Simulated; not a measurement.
# Pb4Cl8, a composed functional: a self-consistent calculation at fixed positions

Program: an electronic-structure code (development build), plane waves with its own PAW datasets. The cell is a known structure type with other elements put in, at an estimated volume, with no exact symmetry. It was generated, and needn't be a real material.

## Input

Lengths are in Å, energies in eV and positions fractional. Keys for the starting density, mixing and convergence are left out.

```yaml
crystal:
  lattice:
    - [7.35257543, 0.11069996, 0.20182148]
    - [0.06702199, 4.58919684, -0.02041767]
    - [0.23977333, -0.04006488, 9.81231329]
  atoms:
    - { symbol: Pb, position: [0.253745, 0.244334, 0.110784] }
    - { symbol: Pb, position: [0.246831, 0.749843, 0.604862] }
    - { symbol: Pb, position: [0.749739, 0.260562, 0.395336] }
    - { symbol: Pb, position: [0.748518, 0.753771, 0.891172] }
    - { symbol: Cl, position: [0.860503, 0.256517, 0.058691] }
    - { symbol: Cl, position: [0.639042, 0.74963, 0.562485] }
    - { symbol: Cl, position: [0.359648, 0.249904, 0.432075] }
    - { symbol: Cl, position: [0.140085, 0.735318, 0.936172] }
    - { symbol: Cl, position: [0.460842, 0.250297, 0.846027] }
    - { symbol: Cl, position: [0.032945, 0.74619, 0.343714] }
    - { symbol: Cl, position: [0.960187, 0.25995, 0.661274] }
    - { symbol: Cl, position: [0.53196, 0.745681, 0.145929] }
kpoints:
  mp_grid: { grid: [3, 4, 2], shift: [0.5, 0.0, 0.5] }
magnetization:
  spin_polarized: false
scf:
  occupations: { method: methfessel_paxton, width: 0.1844 }
  lower_state_search: "off"
hamiltonian:
  pseudopotentials: { kind: paw }
  xc: { exchange: pbe, correlation: lda }
basis:
  ecutwfc: 420
```

## Result

- Free energy: -56809.9775 eV per cell, -4734.1648 eV per atom (its zero depends on the PAW datasets)
- Energy extrapolated to zero smearing: -56809.9775 eV per cell
- Valence electrons: 112
- k-points at the start of the run: 12
- Spin: not polarised

Electrons near each atom are the smooth valence density's integral over a sphere (radii in Å: Pb 1.40, Cl 1.28). The spheres may overlap, only waves up to 11 Å⁻¹ are summed, and the values aren't ionic charges.

| Atom | Electrons |
|---|---|
| Pb 1 | 11.71 |
| Pb 2 | 11.71 |
| Pb 3 | 11.72 |
| Pb 4 | 11.72 |
| Cl 5 | 6.24 |
| Cl 6 | 6.24 |
| Cl 7 | 6.24 |
| Cl 8 | 6.23 |
| Cl 9 | 6.21 |
| Cl 10 | 6.20 |
| Cl 11 | 6.20 |
| Cl 12 | 6.21 |

Long-wave Fourier components of the smooth valence density, as its integral over the cell times exp(-iG·r), in electrons:

| h k l | d, Å | Re | Im |
|---|---|---|---|
| 0 0 1 | 9.802 | 0.28 | 0.20 |
| 1 0 0 | 7.343 | -0.16 | -0.05 |
| 1 0 1 | 6.029 | -0.48 | 0.27 |
| 1 0 -1 | 5.735 | 1.30 | -0.49 |
| 0 0 2 | 4.901 | 16.7 | 0.46 |
| 0 1 0 | 4.588 | -1.40 | 0.01 |
| 1 0 2 | 4.178 | -23.1 | 0.92 |
| 0 1 -1 | 4.170 | 15.6 | -0.14 |
| 0 1 1 | 4.139 | -14.6 | 0.12 |
| 1 0 -2 | 3.982 | 21.0 | 0.30 |
| 1 1 0 | 3.944 | -0.65 | -0.32 |
| 1 -1 0 | 3.839 | -0.70 | -0.88 |
| 1 1 1 | 3.684 | -17.5 | 0.18 |
| 2 0 0 | 3.671 | -22.3 | 0.58 |

This state isn't known to be the ground state.
